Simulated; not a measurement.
# Se3Na4K4, PBE: a self-consistent calculation at fixed positions

Program: an electronic-structure code (development build), plane waves with its own PAW datasets. The cell is a crystal's, with a point defect. It was generated, and needn't be a real material.

## Input

Lengths are in Å, energies in eV and positions fractional. Keys for the starting density, mixing and convergence are left out.

```yaml
crystal:
  lattice:
    - [7.886116, 0.041851, -0.11481]
    - [0.025003, 4.781348, 0.03399]
    - [-0.123183, 0.061044, 8.616456]
  atoms:
    - { symbol: Se, position: [0.286999, 0.731361, 0.867881] }
    - { symbol: Se, position: [0.714185, 0.252224, 0.124565] }
    - { symbol: Se, position: [0.738403, 0.705195, 0.598778] }
    - { symbol: Na, position: [0.337087, 0.279765, 0.063333] }
    - { symbol: Na, position: [0.109086, 0.726646, 0.569439] }
    - { symbol: Na, position: [0.859261, 0.24595, 0.433873] }
    - { symbol: Na, position: [0.666752, 0.730062, 0.91678] }
    - { symbol: K, position: [0.503456, 0.252424, 0.722682] }
    - { symbol: K, position: [0.047981, 0.688644, 0.160512] }
    - { symbol: K, position: [0.992826, 0.248759, 0.821194] }
    - { symbol: K, position: [0.483939, 0.658401, 0.306185] }
kpoints:
  mp_grid: { grid: [3, 4, 2], shift: [0.0, 0.5, 0.5] }
magnetization:
  spin_polarized: false
scf:
  occupations: { method: fermi_dirac }
  lower_state_search: "off"
hamiltonian:
  pseudopotentials: { kind: paw }
  xc: pbe
basis:
  ecutwfc: 420
```

## Result

- Free energy: -28512.1771 eV per cell, -2592.0161 eV per atom (its zero depends on the PAW datasets)
- Energy extrapolated to zero smearing: -28512.1706 eV per cell
- Valence electrons: 120
- k-points at the start of the run: 12
- Spin: not polarised

Electrons near each atom are the smooth valence density's integral over a sphere (radii in Å: Se 1.40, Na 1.40, K 1.40). The spheres may overlap, only waves up to 11 Å⁻¹ are summed, and the values aren't ionic charges.

| Atom | Electrons |
|---|---|
| Se 1 | 15.06 |
| Se 2 | 15.00 |
| Se 3 | 15.05 |
| Na 4 | 8.33 |
| Na 5 | 8.29 |
| Na 6 | 8.30 |
| Na 7 | 8.32 |
| K 8 | 7.89 |
| K 9 | 7.86 |
| K 10 | 7.85 |
| K 11 | 7.86 |

Long-wave Fourier components of the smooth valence density, as its integral over the cell times exp(-iG·r), in electrons:

| h k l | d, Å | Re | Im |
|---|---|---|---|
| 0 0 1 | 8.613 | 12.0 | 11.3 |
| 1 0 0 | 7.883 | -5.05 | 13.7 |
| 1 0 -1 | 5.901 | -18.1 | -13.0 |
| 1 0 1 | 5.733 | -3.28 | -13.6 |
| 0 1 0 | 4.781 | -15.3 | 11.4 |
| 0 0 2 | 4.306 | 4.19 | -10.4 |
| 0 1 1 | 4.206 | -16.4 | -9.69 |
| 0 1 -1 | 4.155 | 17.3 | -12.8 |
| 1 1 0 | 4.108 | 15.6 | 0.25 |
| 1 -1 0 | 4.068 | -10.7 | -0.48 |
| 2 0 0 | 3.942 | -19.4 | -3.62 |
| 1 0 -2 | 3.826 | -11.5 | 8.65 |
| 1 0 2 | 3.734 | 23.6 | 2.88 |
| 1 -1 -1 | 3.718 | -7.23 | -5.60 |

This state isn't known to be the ground state.
